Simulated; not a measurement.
# Sc2NiAu3In2, PBE: a self-consistent calculation at fixed positions

Program: an electronic-structure code (development build), plane waves with its own PAW datasets. The cell is a crystal's, with a point defect. It was generated, and needn't be a real material.

## Input

Lengths are in Å, energies in eV and positions fractional. Keys for the starting density, mixing and convergence are left out.

```yaml
crystal:
  lattice:
    - [-3.133053, 6.329934, 3.208562]
    - [3.151011, -0.003822, 3.234163]
    - [3.251211, 3.276057, -0.104022]
  atoms:
    - { symbol: Sc, position: [0.25099, 0.746635, 0.499887] }
    - { symbol: Sc, position: [0.753763, 0.263275, 0.490965] }
    - { symbol: Ni, position: [0.124079, 0.366256, 0.253001] }
    - { symbol: Au, position: [0.6199, 0.883352, 0.245166] }
    - { symbol: Au, position: [0.37688, 0.115329, 0.753116] }
    - { symbol: Au, position: [0.876867, 0.625323, 0.746993] }
    - { symbol: In, position: [0.001339, 0.991652, 0.009951] }
    - { symbol: In, position: [0.49783, 0.494498, 0.009846] }
kpoints:
  mp_grid: { grid: [3, 5, 5], shift: [0.5, 0.0, 0.0] }
magnetization:
  spin_polarized: false
scf:
  occupations: { method: fermi_dirac }
  lower_state_search: "off"
hamiltonian:
  pseudopotentials: { kind: paw }
  xc: pbe
basis:
  ecutwfc: 420
```

## Result

- Free energy: -60758.7256 eV per cell, -7594.8407 eV per atom (its zero depends on the PAW datasets)
- Energy extrapolated to zero smearing: -60758.6593 eV per cell
- Valence electrons: 123
- k-points at the start of the run: 38
- Spin: not polarised

Electrons near each atom are the smooth valence density's integral over a sphere (radii in Å: Sc 1.40, Ni 1.38, Au 1.40, In 1.40). The spheres may overlap, only waves up to 11 Å⁻¹ are summed, and the values aren't ionic charges.

| Atom | Electrons |
|---|---|
| Sc 1 | 9.71 |
| Sc 2 | 9.75 |
| Ni 3 | 17.54 |
| Au 4 | 18.09 |
| Au 5 | 18.07 |
| Au 6 | 18.07 |
| In 7 | 11.67 |
| In 8 | 11.73 |

Long-wave Fourier components of the smooth valence density, as its integral over the cell times exp(-iG·r), in electrons:

| h k l | d, Å | Re | Im |
|---|---|---|---|
| 1 0 0 | 7.357 | -0.34 | -0.39 |
| 1 0 1 | 3.970 | -1.59 | -0.55 |
| 0 1 0 | 3.933 | 0.19 | -1.00 |
| 0 1 1 | 3.859 | -1.23 | 0.55 |
| 0 0 1 | 3.854 | 3.12 | -2.65 |
| 1 -1 0 | 3.697 | 1.38 | 0.21 |
| 1 1 1 | 3.695 | 2.65 | 1.18 |
| 2 0 0 | 3.679 | 4.62 | -0.67 |
| 1 1 0 | 3.277 | -22.1 | -0.94 |
| 2 0 1 | 3.219 | -21.9 | -1.41 |
| 1 -1 -1 | 3.194 | -21.8 | 0.94 |
| 1 0 -1 | 3.041 | 0.33 | 1.08 |
| 2 1 1 | 2.932 | 0.60 | 1.15 |
| 2 -1 0 | 2.904 | 3.80 | 0.17 |

This state isn't known to be the ground state.
